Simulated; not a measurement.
# Nd4Au2I3Os3, PBE: a self-consistent calculation at fixed positions

Program: an electronic-structure code (development build), plane waves with its own PAW datasets. The cell is a stack of two films. It was generated, and needn't be a real material.

## Input

Lengths are in Å, energies in eV and positions fractional. Keys for the starting density, mixing and convergence are left out.

```yaml
crystal:
  lattice:
    - [7.137194, 0.019212, -0.024216]
    - [1.547373, 4.434073, -0.041947]
    - [-0.038195, -0.094335, 11.170013]
  atoms:
    - { symbol: Nd, position: [0.124254, 0.760878, 0.115467] }
    - { symbol: Nd, position: [0.115827, 0.282643, 0.335719] }
    - { symbol: Nd, position: [0.495362, 0.106783, 0.112465] }
    - { symbol: Nd, position: [0.50484, 0.567841, 0.333328] }
    - { symbol: Au, position: [0.815509, 0.427301, 0.110681] }
    - { symbol: Au, position: [0.826392, 0.88122, 0.350114] }
    - { symbol: I, position: [0.992438, 0.089659, 0.556094] }
    - { symbol: I, position: [0.432451, 0.356512, 0.732683] }
    - { symbol: I, position: [0.915954, 0.584581, 0.8795] }
    - { symbol: Os, position: [0.403373, 0.8108, 0.604714] }
    - { symbol: Os, position: [0.816217, 0.133766, 0.759449] }
    - { symbol: Os, position: [0.277154, 0.353767, 0.912038] }
kpoints:
  mp_grid: { grid: [3, 4, 2], shift: [0.5, 0.0, 0.5] }
magnetization:
  spin_polarized: false
scf:
  occupations: { method: fermi_dirac }
  lower_state_search: "off"
hamiltonian:
  pseudopotentials: { kind: paw }
  xc: pbe
basis:
  ecutwfc: 420
```

## Result

- Free energy: -112299.3510 eV per cell, -9358.2793 eV per atom (its zero depends on the PAW datasets)
- Energy extrapolated to zero smearing: -112298.1537 eV per cell
- Valence electrons: 193
- k-points at the start of the run: 12
- Spin: not polarised

Electrons near each atom are the smooth valence density's integral over a sphere (radii in Å: Nd 1.40, Au 1.40, I 1.40, Os 1.40). The spheres may overlap, only waves up to 11 Å⁻¹ are summed, and the values aren't ionic charges.

| Atom | Electrons |
|---|---|
| Nd 1 | 11.61 |
| Nd 2 | 11.63 |
| Nd 3 | 11.63 |
| Nd 4 | 11.54 |
| Au 5 | 17.86 |
| Au 6 | 17.84 |
| I 7 | 15.16 |
| I 8 | 15.41 |
| I 9 | 15.20 |
| Os 10 | 14.55 |
| Os 11 | 14.69 |
| Os 12 | 15.13 |

Long-wave Fourier components of the smooth valence density, as its integral over the cell times exp(-iG·r), in electrons:

| h k l | d, Å | Re | Im |
|---|---|---|---|
| 0 0 1 | 11.169 | 6.41 | -0.70 |
| 1 0 0 | 6.732 | 14.3 | 7.77 |
| 1 0 -1 | 5.768 | -6.74 | 9.19 |
| 1 0 1 | 5.763 | 13.7 | -6.92 |
| 0 0 2 | 5.584 | -15.9 | -0.62 |
| 1 1 0 | 4.438 | 4.69 | 8.60 |
| 0 1 0 | 4.429 | -7.99 | -16.1 |
| 1 0 -2 | 4.300 | 18.2 | -26.5 |
| 1 0 2 | 4.296 | 7.89 | 3.16 |
| 1 1 -1 | 4.149 | -16.2 | 6.16 |
| 0 1 -1 | 4.141 | -48.1 | -9.66 |
| 1 1 1 | 4.100 | -35.2 | 23.8 |
| 0 1 1 | 4.094 | -15.1 | -12.2 |
| 0 0 3 | 3.723 | 5.38 | -11.6 |

This state isn't known to be the ground state.
